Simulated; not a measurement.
# Ca3NP, r2SCAN: a self-consistent calculation at fixed positions

Program: an electronic-structure code (development build), plane waves with its own PAW datasets. The cell is a slab in vacuum. It was generated, and needn't be a real material.

## Input

Lengths are in Å, energies in eV and positions fractional. Keys for the starting density, mixing and convergence are left out.

```yaml
crystal:
  lattice:
    - [4.91539, 0.0, 0.0]
    - [0.0857, 6.761033, 0.0]
    - [0.0, 0.0, 18.78849729]
  atoms:
    - { symbol: Ca, position: [0.477286, 0.626834, 0.45240446] }
    - { symbol: Ca, position: [0.996152, 0.879941, 0.54381081] }
    - { symbol: Ca, position: [0.497223, 0.140378, 0.45258568] }
    - { symbol: "N", position: [0.474258, 0.854024, 0.54759554] }
    - { symbol: P, position: [0.00187, 0.382217, 0.54169774] }
kpoints:
  mp_grid: { grid: [4, 3, 1], shift: [0.5, 0.0, 0.0] }
magnetization:
  spin_polarized: false
scf:
  occupations: { method: fermi_dirac }
  lower_state_search: "off"
hamiltonian:
  pseudopotentials: { kind: paw }
  xc: r2scan
efield:
  axis: 3
  dipole_correction: true
  amplitude: 0.133
basis:
  ecutwfc: 500
```

## Result

- Free energy: -6607.9997 eV per cell, -1321.5999 eV per atom (its zero depends on the PAW datasets)
- Energy extrapolated to zero smearing: -6607.9301 eV per cell
- Valence electrons: 40
- k-points at the start of the run: 6
- Spin: not polarised

Electrons near each atom are the smooth valence density's integral over a sphere (radii in Å: Ca 1.40, N 1.02, P 1.39). The spheres may overlap, only waves up to 11 Å⁻¹ are summed, and the values aren't ionic charges.

| Atom | Electrons |
|---|---|
| Ca 1 | 8.44 |
| Ca 2 | 8.39 |
| Ca 3 | 8.34 |
| N 4 | 4.56 |
| P 5 | 4.02 |

Long-wave Fourier components of the smooth valence density, as its integral over the cell times exp(-iG·r), in electrons:

| h k l | d, Å | Re | Im |
|---|---|---|---|
| 0 0 1 | 18.788 | -37.6 | -0.25 |
| 0 0 2 | 9.394 | 31.1 | 0.27 |
| 0 1 0 | 6.761 | 5.36 | 6.27 |
| 0 1 1 | 6.362 | -7.16 | -4.13 |
| 0 1 -1 | 6.362 | -3.07 | -7.81 |
| 0 0 3 | 6.263 | -22.3 | -0.12 |
| 0 1 2 | 5.488 | 8.26 | 1.62 |
| 0 1 -2 | 5.488 | 0.54 | 8.60 |
| 1 0 0 | 4.915 | -8.49 | -1.83 |
| 1 0 1 | 4.755 | 7.82 | 7.34 |
| 1 0 -1 | 4.755 | 8.13 | -3.88 |
| 0 0 4 | 4.697 | 12.6 | 0.04 |
| 0 1 3 | 4.595 | -8.56 | 0.92 |
| 0 1 -3 | 4.595 | 1.89 | -8.57 |

This state isn't known to be the ground state.
